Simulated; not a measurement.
# N4Tl2Al2, a composed functional: a self-consistent calculation at fixed positions

Program: an electronic-structure code (development build), plane waves with its own PAW datasets. The cell is a known structure type with other elements put in, at an estimated volume. It was generated, and needn't be a real material.

## Input

Lengths are in Å, energies in eV and positions fractional. Keys for the starting density, mixing and convergence are left out.

```yaml
crystal:
  lattice:
    - [2.698882, 4.674596, 0.0]
    - [-2.698882, 4.674596, 0.0]
    - [-2.698882, 1.558195, 4.638111]
  atoms:
    - { symbol: "N", position: [0.5, 0.5, 0.0] }
    - { symbol: "N", position: [0.0, 0.5, 0.0] }
    - { symbol: "N", position: [0.5, 0.0, 0.0] }
    - { symbol: "N", position: [0.5, 0.0, 0.5] }
    - { symbol: Tl, position: [0.123, 0.754, 0.369] }
    - { symbol: Tl, position: [0.877, 0.246, 0.631] }
    - { symbol: Al, position: [0.381, 0.238, 0.143] }
    - { symbol: Al, position: [0.619, 0.762, 0.857] }
kpoints:
  mp_grid: { grid: [3, 3, 2], shift: [0, 0, 0] }
magnetization:
  spin_polarized: false
scf:
  occupations: { method: fermi_dirac }
hamiltonian:
  pseudopotentials: { kind: paw }
  xc: { preset: r2scan0, exx: 0.174 }
basis:
  ecutwfc: 500
```

## Result

The hybrid ran on the mesh above. Its free energy and density were then corrected to a 4×5×4 mesh, by adding the change that an r2SCAN run showed between the two meshes.

- Free energy: -25526.2542 eV per cell, -3190.7818 eV per atom (its zero depends on the PAW datasets)
- Valence electrons: 52
- k-points at the start of the run: 8
- Spin: not polarised

Electrons near each atom are the smooth valence density's integral over a sphere (radii in Å: N 1.02, Tl 1.40, Al 1.40). The spheres may overlap, only waves up to 11 Å⁻¹ are summed, and the values aren't ionic charges.

| Atom | Electrons |
|---|---|
| N 1 | 4.90 |
| N 2 | 4.89 |
| N 3 | 4.89 |
| N 4 | 5.00 |
| Tl 5 | 11.18 |
| Tl 6 | 11.18 |
| Al 7 | 5.57 |
| Al 8 | 5.57 |

Long-wave Fourier components of the smooth valence density, as its integral over the cell times exp(-iG·r), in electrons:

| h k l | d, Å | Re | Im |
|---|---|---|---|
| 0 0 1 | 4.638 | -2.58 | 0.00 |
| 1 0 0 | 4.431 | 2.74 | 0.00 |
| 0 1 1 | 4.431 | 2.73 | 0.00 |
| 1 1 0 | 4.431 | 2.74 | 0.00 |
| 1 0 -1 | 3.880 | 0.64 | 0.00 |
| 1 1 1 | 3.880 | 0.64 | 0.00 |
| 0 1 0 | 3.880 | 0.63 | 0.00 |
| 1 0 1 | 2.791 | -13.6 | 0.00 |
| 0 1 2 | 2.791 | -13.6 | 0.00 |
| 1 1 -1 | 2.791 | -13.6 | 0.00 |
| 2 1 0 | 2.699 | 13.1 | 0.00 |
| 1 2 1 | 2.699 | 13.1 | 0.00 |
| 1 -1 -1 | 2.699 | 13.1 | 0.00 |
| 1 1 2 | 2.391 | -13.1 | 0.00 |

This state isn't known to be the ground state.
